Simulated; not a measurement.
# Fe5Gd, PBE: a self-consistent calculation at fixed positions

Program: an electronic-structure code (development build), plane waves with its own PAW datasets. The cell is strained, with displaced atoms. It was generated, and needn't be a real material.

## Input

Lengths are in Å, energies in eV and positions fractional. Keys for the starting density, mixing and convergence are left out.

```yaml
crystal:
  lattice:
    - [2.412925, 4.20455, -0.010364]
    - [-2.444297, 4.222663, 0.000741]
    - [-0.009277, -0.004641, 4.097605]
  atoms:
    - { symbol: Fe, position: [0.519824, 0.428903, 0.517643] }
    - { symbol: Fe, position: [0.492099, 0.032075, 0.450091] }
    - { symbol: Fe, position: [0.022763, 0.465995, 0.528505] }
    - { symbol: Fe, position: [0.278507, 0.394122, 0.036734] }
    - { symbol: Fe, position: [0.743457, 0.608987, 0.977388] }
    - { symbol: Gd, position: [0.042896, 0.990275, 0.029123] }
kpoints:
  mp_grid: { grid: [4, 4, 5], shift: [0.5, 0.0, 0.0] }
magnetization:
  spin_polarized: true
scf:
  occupations: { method: gaussian, width: 0.0322 }
hamiltonian:
  pseudopotentials: { kind: paw }
  xc: pbe
basis:
  ecutwfc: 420
```

## Result

- Free energy: -31732.5976 eV per cell, -5288.7663 eV per atom (its zero depends on the PAW datasets)
- Energy extrapolated to zero smearing: -31732.5956 eV per cell
- Valence electrons: 98
- k-points at the start of the run: 40
- Spin: collinear
- Total spin moment of the cell: about 0.9 μB

Electrons near each atom are the smooth valence density's integral over a sphere (radii in Å: Fe 1.40, Gd 1.40). The spheres may overlap, only waves up to 11 Å⁻¹ are summed, and the values aren't ionic charges. The spin moments are the program's own, from other spheres that don't overlap.

| Atom | Electrons | Spin moment, μB |
|---|---|---|
| Fe 1 | 16.27 | 1.53 |
| Fe 2 | 16.25 | 1.60 |
| Fe 3 | 16.38 | 1.40 |
| Fe 4 | 16.37 | 1.63 |
| Fe 5 | 16.06 | 1.82 |
| Gd 6 | 16.00 | -6.94 |

Long-wave Fourier components of the smooth valence density, as the integral over the cell of the density times exp(-iG·r), in electrons:

| h k l | d, Å | Re | Im |
|---|---|---|---|
| 0 1 0 | 4.222 | -19.7 | -10.3 |
| 1 1 0 | 4.213 | -15.2 | 3.71 |
| 1 0 0 | 4.195 | -3.48 | -4.25 |
| 0 0 1 | 4.098 | 0.11 | -3.80 |
| 0 1 1 | 2.945 | 0.92 | 2.72 |
| 1 1 -1 | 2.941 | 5.57 | -6.79 |
| 1 0 -1 | 2.939 | 22.9 | -4.44 |
| 0 1 -1 | 2.936 | 5.42 | 17.9 |
| 1 1 1 | 2.934 | 12.5 | -4.68 |
| 1 0 1 | 2.924 | 13.4 | 1.26 |
| 1 2 0 | 2.439 | 20.1 | -3.53 |
| 1 -1 0 | 2.429 | 11.3 | -7.97 |
| 2 1 0 | 2.424 | 15.3 | -8.76 |
| 0 2 0 | 2.111 | 32.4 | 7.74 |

This state isn't known to be the ground state.
